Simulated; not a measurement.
# Cl2Ni2Pr, PBE: a self-consistent calculation at fixed positions

Program: an electronic-structure code (development build), plane waves with its own PAW datasets. The cell is a known structure type with other elements put in, then strained and with its atoms displaced. It was generated, and needn't be a real material.

## Input

Lengths are in Å, energies in eV and positions fractional. Keys for the starting density, mixing and convergence are left out.

```yaml
crystal:
  lattice:
    - [-0.026169, 4.320079, 0.084179]
    - [4.414181, -0.026169, -0.042146]
    - [2.244163, 2.046776, -4.777394]
  atoms:
    - { symbol: Cl, position: [0.367157, 0.377277, 0.258458] }
    - { symbol: Cl, position: [0.634793, 0.644371, 0.724468] }
    - { symbol: Ni, position: [0.254292, 0.75115, 0.502125], spin: 2.0 }
    - { symbol: Ni, position: [0.749497, 0.256328, 0.499199], spin: 2.0 }
    - { symbol: Pr, position: [0.992131, 0.009386, 0.993685], spin: 2.0 }
kpoints:
  mp_grid: { grid: [5, 5, 4], shift: [0.5, 0.5, 0.0] }
magnetization:
  spin_polarized: true
scf:
  occupations: { method: fermi_dirac, width: 0.0105 }
hamiltonian:
  pseudopotentials: { kind: paw }
  xc: pbe
basis:
  ecutwfc: 420
```

## Result

- Free energy: -20773.6467 eV per cell, -4154.7293 eV per atom (its zero depends on the PAW datasets)
- Energy extrapolated to zero smearing: -20773.6446 eV per cell
- Valence electrons: 63
- k-points at the start of the run: 51
- Spin: collinear
- Total spin moment of the cell: about 2.6 μB

Electrons near each atom are the smooth valence density's integral over a sphere (radii in Å: Cl 1.28, Ni 1.38, Pr 1.40). The spheres may overlap, only waves up to 11 Å⁻¹ are summed, and the values aren't ionic charges. The spin moments are the program's own, from other spheres that don't overlap.

| Atom | Electrons | Spin moment, μB |
|---|---|---|
| Cl 1 | 6.31 | 0.01 |
| Cl 2 | 6.33 | 0.01 |
| Ni 3 | 17.52 | -0.08 |
| Ni 4 | 17.51 | -0.07 |
| Pr 5 | 10.47 | 2.42 |

Long-wave Fourier components of the smooth valence density, as its integral over the cell times exp(-iG·r), in electrons:

| h k l | d, Å | Re | Im |
|---|---|---|---|
| 0 0 1 | 4.795 | -24.2 | 0.44 |
| 0 1 1 | 4.039 | 1.81 | -0.05 |
| 1 0 0 | 3.997 | 1.10 | 0.42 |
| 0 1 0 | 3.979 | 1.06 | -0.04 |
| 1 0 1 | 3.879 | 2.17 | 0.39 |
| 1 -1 0 | 3.104 | -14.6 | 0.78 |
| 1 1 1 | 3.069 | -14.6 | 1.13 |
| 1 -1 -1 | 2.658 | 29.8 | 0.74 |
| 1 0 -1 | 2.620 | 9.20 | -0.23 |
| 0 1 2 | 2.613 | 9.06 | 0.27 |
| 1 1 0 | 2.602 | 29.3 | -0.89 |
| 1 1 2 | 2.567 | 29.0 | -0.83 |
| 0 1 -1 | 2.565 | 9.29 | -0.97 |
| 1 -1 1 | 2.556 | 28.9 | 0.75 |

This state isn't known to be the ground state. An open f shell has many self-consistent states, and a run often ends in a higher one.
